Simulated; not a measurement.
# Sn2Cl6, PBE: a self-consistent calculation at fixed positions

Program: an electronic-structure code (development build), plane waves with its own PAW datasets. The cell is a known structure type with other elements put in, at an estimated volume. It was generated, and needn't be a real material.

## Input

Lengths are in Å, energies in eV and positions fractional. Keys for the starting density, mixing and convergence are left out.

```yaml
crystal:
  lattice:
    - [0.0, 5.07596, 5.07596]
    - [5.07596, 0.0, 5.07596]
    - [5.07596, 5.07596, 0.0]
  atoms:
    - { symbol: Sn, position: [0.0, 0.0, 0.0] }
    - { symbol: Sn, position: [0.5, 0.5, 0.5] }
    - { symbol: Cl, position: [0.724, 0.276, 0.276] }
    - { symbol: Cl, position: [0.276, 0.724, 0.276] }
    - { symbol: Cl, position: [0.276, 0.724, 0.724] }
    - { symbol: Cl, position: [0.724, 0.276, 0.724] }
    - { symbol: Cl, position: [0.276, 0.276, 0.724] }
    - { symbol: Cl, position: [0.724, 0.724, 0.276] }
kpoints:
  mp_grid: { grid: [3, 3, 3], shift: [0.0, 0.0, 0.0] }
magnetization:
  spin_polarized: false
scf:
  occupations: { method: fermi_dirac }
  lower_state_search: "off"
hamiltonian:
  pseudopotentials: { kind: paw }
  xc: pbe
basis:
  ecutwfc: 420
```

## Result

- Free energy: -18530.6393 eV per cell, -2316.3299 eV per atom (its zero depends on the PAW datasets)
- Energy extrapolated to zero smearing: -18530.6393 eV per cell
- Valence electrons: 70
- k-points at the start of the run: 4
- Spin: not polarised

Electrons near each atom are the smooth valence density's integral over a sphere (radii in Å: Sn 1.40, Cl 1.28). The spheres may overlap, only waves up to 11 Å⁻¹ are summed, and the values aren't ionic charges.

| Atom | Electrons |
|---|---|
| Sn 1 | 11.88 |
| Sn 2 | 12.89 |
| Cl 3 | 6.33 |
| Cl 4 | 6.33 |
| Cl 5 | 6.33 |
| Cl 6 | 6.33 |
| Cl 7 | 6.33 |
| Cl 8 | 6.33 |

Long-wave Fourier components of the smooth valence density, as its integral over the cell times exp(-iG·r), in electrons:

| h k l | d, Å | Re | Im |
|---|---|---|---|
| 0 0 1 | 5.861 | -5.82 | 0.00 |
| 0 1 0 | 5.861 | -5.82 | 0.00 |
| 1 0 0 | 5.861 | -5.82 | 0.00 |
| 1 1 1 | 5.861 | -5.82 | 0.00 |
| 0 1 1 | 5.076 | 33.4 | 0.00 |
| 1 0 1 | 5.076 | 33.4 | 0.00 |
| 1 1 0 | 5.076 | 33.4 | 0.00 |
| 0 1 -1 | 3.589 | 10.5 | 0.00 |
| 1 0 -1 | 3.589 | 10.5 | 0.00 |
| 1 1 2 | 3.589 | 10.5 | 0.00 |
| 1 2 1 | 3.589 | 10.5 | 0.00 |
| 1 -1 0 | 3.589 | 10.5 | 0.00 |
| 2 1 1 | 3.589 | 10.5 | 0.00 |
| 0 1 2 | 3.061 | 1.12 | 0.00 |

This state isn't known to be the ground state.
